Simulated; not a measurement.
# Eu2Ge2K2Se8, a composed functional: a self-consistent calculation at fixed positions

Program: an electronic-structure code (development build), plane waves with its own PAW datasets. The cell is a known structure type with other elements put in, then strained and with its atoms displaced. It was generated, and needn't be a real material.

## Input

Lengths are in Å, energies in eV and positions fractional. Keys for the starting density, mixing and convergence are left out.

```yaml
crystal:
  lattice:
    - [6.723986, -0.011219, 0.01335]
    - [-0.011458, 6.966659, 0.061007]
    - [-2.699549, 0.079689, 8.533261]
  atoms:
    - { symbol: Eu, position: [0.279869, 0.975461, 0.951434] }
    - { symbol: Eu, position: [0.722475, 0.478508, 0.05329] }
    - { symbol: Ge, position: [0.730785, 0.010244, 0.825756] }
    - { symbol: Ge, position: [0.292835, 0.501123, 0.171701] }
    - { symbol: K, position: [0.246763, 0.967794, 0.449557] }
    - { symbol: K, position: [0.76819, 0.486459, 0.575689] }
    - { symbol: Se, position: [0.46911, 0.236599, 0.778956] }
    - { symbol: Se, position: [0.511604, 0.729433, 0.223758] }
    - { symbol: Se, position: [0.481925, 0.234017, 0.217995] }
    - { symbol: Se, position: [0.531229, 0.723574, 0.793637] }
    - { symbol: Se, position: [0.914894, 0.008447, 0.652712] }
    - { symbol: Se, position: [0.084378, 0.51181, 0.340786] }
    - { symbol: Se, position: [0.081166, 0.547038, 0.918925] }
    - { symbol: Se, position: [0.942444, 0.046753, 0.0892] }
kpoints:
  mp_grid: { grid: [3, 3, 2], shift: [0.5, 0.0, 0.0] }
magnetization:
  spin_polarized: false
scf:
  occupations: { method: cold, width: 0.076 }
  lower_state_search: "off"
hamiltonian:
  pseudopotentials: { kind: paw }
  xc: { exchange: { pbe: 0.34, rpw86: 0.66 }, correlation: lyp }
basis:
  ecutwfc: 420
```

## Result

- Free energy: -73263.8810 eV per cell, -5233.1344 eV per atom (its zero depends on the PAW datasets)
- Energy extrapolated to zero smearing: -73263.8810 eV per cell
- Valence electrons: 208
- k-points at the start of the run: 10
- Spin: not polarised

Electrons near each atom are the smooth valence density's integral over a sphere (radii in Å: Eu 1.40, Ge 1.40, K 1.40, Se 1.40). The spheres may overlap, only waves up to 11 Å⁻¹ are summed, and the values aren't ionic charges.

| Atom | Electrons |
|---|---|
| Eu 1 | 14.66 |
| Eu 2 | 14.67 |
| Ge 3 | 13.32 |
| Ge 4 | 13.66 |
| K 5 | 7.80 |
| K 6 | 7.81 |
| Se 7 | 15.14 |
| Se 8 | 15.33 |
| Se 9 | 15.22 |
| Se 10 | 15.13 |
| Se 11 | 15.10 |
| Se 12 | 15.06 |
| Se 13 | 15.11 |
| Se 14 | 15.07 |

Long-wave Fourier components of the smooth valence density, as its integral over the cell times exp(-iG·r), in electrons:

| h k l | d, Å | Re | Im |
|---|---|---|---|
| 0 0 1 | 8.538 | 48.2 | -0.49 |
| 0 1 0 | 6.966 | -1.83 | 0.59 |
| 1 0 0 | 6.415 | -15.1 | -2.13 |
| 1 0 -1 | 6.077 | 14.0 | -2.85 |
| 0 1 1 | 5.444 | -3.62 | 33.3 |
| 0 1 -1 | 5.351 | 0.30 | -33.5 |
| 1 1 0 | 4.724 | 6.02 | 8.16 |
| 1 -1 0 | 4.714 | 0.24 | 7.94 |
| 1 -1 -1 | 4.604 | -3.92 | -2.89 |
| 1 1 -1 | 4.556 | 6.92 | -0.49 |
| 1 0 1 | 4.519 | -33.2 | -0.35 |
| 0 0 2 | 4.269 | -29.4 | -1.15 |
| 1 0 -2 | 4.178 | 22.9 | 0.11 |
| 1 1 1 | 3.810 | 1.56 | 0.19 |

This state isn't known to be the ground state.
